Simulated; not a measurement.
# Pd3Lu4, revPBE with spin-orbit coupling: a self-consistent calculation at fixed positions

Program: an electronic-structure code (development build), plane waves with its own PAW datasets. The cell is a crystal's, with a point defect. It was generated, and needn't be a real material.

## Input

Lengths are in Å, energies in eV and positions fractional. Keys for the starting density, mixing and convergence are left out.

```yaml
crystal:
  lattice:
    - [3.47684, 0.016444, -3.469555]
    - [-0.000588, 6.934838, -0.033477]
    - [3.468824, -0.017033, 3.461539]
  atoms:
    - { symbol: Pd, position: [0.063993, 0.278008, 0.51684], spin: 1, spin_axis: [0.70785, -0.00348, 0.70636] }
    - { symbol: Pd, position: [0.994062, 0.772227, 0.484336], spin: 1, spin_axis: [0.70785, -0.00348, 0.70636] }
    - { symbol: Pd, position: [0.536575, 0.274085, 0.041796], spin: 1, spin_axis: [0.70785, -0.00348, 0.70636] }
    - { symbol: Lu, position: [0.994218, 0.987574, 0.976652] }
    - { symbol: Lu, position: [0.001371, 0.493364, 0.031084] }
    - { symbol: Lu, position: [0.484087, 0.019144, 0.506944] }
    - { symbol: Lu, position: [0.534194, 0.500873, 0.457919] }
kpoints:
  mp_grid: { grid: [4, 3, 4], shift: [0.5, 0.5, 0.0] }
magnetization:
  noncollinear: true
  spin_orbit: true
scf:
  occupations: { method: fermi_dirac }
hamiltonian:
  pseudopotentials: { kind: paw_fr }
  xc: revpbe
basis:
  ecutwfc: 420
```

## Result

- Free energy: -79978.6487 eV per cell, -11425.5212 eV per atom (its zero depends on the PAW datasets)
- Energy extrapolated to zero smearing: -79978.5555 eV per cell
- Valence electrons: 154
- k-points at the start of the run: 48
- Spin: spinor wavefunctions, with every site's spin moment under 0.01 μB

Electrons near each atom are the smooth valence density's integral over a sphere (radii in Å: Pd 1.40, Lu 1.40). The spheres may overlap, only waves up to 11 Å⁻¹ are summed, and the values aren't ionic charges.

| Atom | Electrons |
|---|---|
| Pd 1 | 17.35 |
| Pd 2 | 17.32 |
| Pd 3 | 17.40 |
| Lu 4 | 22.80 |
| Lu 5 | 22.89 |
| Lu 6 | 22.84 |
| Lu 7 | 22.94 |

Long-wave Fourier components of the smooth valence density, as its integral over the cell times exp(-iG·r), in electrons:

| h k l | d, Å | Re | Im |
|---|---|---|---|
| 0 1 0 | 6.935 | -3.33 | -18.0 |
| 1 0 0 | 4.912 | 15.0 | 1.09 |
| 0 0 1 | 4.900 | -15.5 | -9.51 |
| 1 1 0 | 4.021 | -1.61 | 12.9 |
| 0 1 -1 | 4.015 | -0.93 | -23.3 |
| 1 -1 0 | 3.995 | 4.59 | -22.3 |
| 0 1 1 | 3.989 | -3.01 | 2.37 |
| 1 0 1 | 3.473 | 37.8 | 12.3 |
| 0 2 0 | 3.467 | 36.2 | 11.8 |
| 1 0 -1 | 3.465 | 33.0 | -0.32 |
| 1 1 -1 | 3.112 | 6.93 | 14.8 |
| 1 -1 1 | 3.105 | -11.1 | -2.80 |
| 1 1 1 | 3.105 | 14.4 | 12.2 |
| 1 -1 -1 | 3.088 | 0.99 | -4.89 |

This state isn't known to be the ground state.
